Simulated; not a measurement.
# As2Cu2O7, a composed functional: a self-consistent calculation at fixed positions

Program: an electronic-structure code (development build), plane waves with its own PAW datasets. The cell is a crystal's, with a point defect. It was generated, and needn't be a real material.

## Input

Lengths are in Å, energies in eV and positions fractional. Keys for the starting density, mixing and convergence are left out.

```yaml
crystal:
  lattice:
    - [3.493946, 3.974552, -0.074945]
    - [3.499552, -3.979359, 0.036526]
    - [1.680716, 0.060364, -4.469535]
  atoms:
    - { symbol: As, position: [0.320195, 0.69068, 0.48616] }
    - { symbol: Cu, position: [0.701475, 0.329427, 0.484195] }
    - { symbol: As, position: [0.203343, 0.202022, 0.101318] }
    - { symbol: Cu, position: [0.797607, 0.80801, 0.907561] }
    - { symbol: O, position: [0.99392, 0.990458, 0.007732] }
    - { symbol: O, position: [0.400017, 0.403601, 0.748321] }
    - { symbol: O, position: [0.582921, 0.583545, 0.233702] }
    - { symbol: O, position: [0.382905, 0.056218, 0.315648] }
    - { symbol: O, position: [0.919937, 0.60321, 0.701178] }
    - { symbol: O, position: [0.606693, 0.943722, 0.686045] }
    - { symbol: O, position: [0.057425, 0.382072, 0.301757] }
kpoints:
  mp_grid: { grid: [4, 4, 4], shift: [0.5, 0.0, 0.5] }
magnetization:
  spin_polarized: false
scf:
  occupations: { method: cold, width: 0.0191 }
  lower_state_search: "off"
hamiltonian:
  pseudopotentials: { kind: paw }
  xc: { exchange: rpw86, correlation: pbe }
basis:
  ecutwfc: 420
```

## Result

- Free energy: -27082.7162 eV per cell, -2462.0651 eV per atom (its zero depends on the PAW datasets)
- Energy extrapolated to zero smearing: -27082.7164 eV per cell
- Valence electrons: 110
- k-points at the start of the run: 32
- Spin: not polarised

Electrons near each atom are the smooth valence density's integral over a sphere (radii in Å: As 1.40, Cu 1.40, O 0.95). The spheres may overlap, only waves up to 11 Å⁻¹ are summed, and the values aren't ionic charges.

| Atom | Electrons |
|---|---|
| As 1 | 14.65 |
| Cu 2 | 19.37 |
| As 3 | 16.77 |
| Cu 4 | 21.50 |
| O 5 | 6.03 |
| O 6 | 5.83 |
| O 7 | 5.80 |
| O 8 | 5.82 |
| O 9 | 5.64 |
| O 10 | 5.60 |
| O 11 | 5.90 |

Long-wave Fourier components of the smooth valence density, as its integral over the cell times exp(-iG·r), in electrons:

| h k l | d, Å | Re | Im |
|---|---|---|---|
| 0 1 0 | 5.075 | -4.78 | 0.23 |
| 1 0 0 | 5.020 | -3.86 | 9.39 |
| 0 0 1 | 4.459 | -6.70 | -0.85 |
| 1 -1 0 | 3.976 | 14.2 | -2.50 |
| 1 0 1 | 3.957 | 2.32 | 0.56 |
| 0 1 1 | 3.888 | 3.43 | 9.84 |
| 1 1 0 | 3.266 | -4.51 | -0.70 |
| 1 1 1 | 3.245 | -52.5 | 1.92 |
| 1 -1 1 | 3.009 | 43.8 | 7.29 |
| 0 1 -1 | 2.987 | 36.8 | 6.09 |
| 1 0 -1 | 2.935 | 34.6 | -1.57 |
| 1 -1 -1 | 2.927 | 44.2 | 0.60 |
| 0 2 0 | 2.538 | -16.1 | 9.94 |
| 2 0 1 | 2.525 | -9.17 | 1.42 |

This state isn't known to be the ground state.
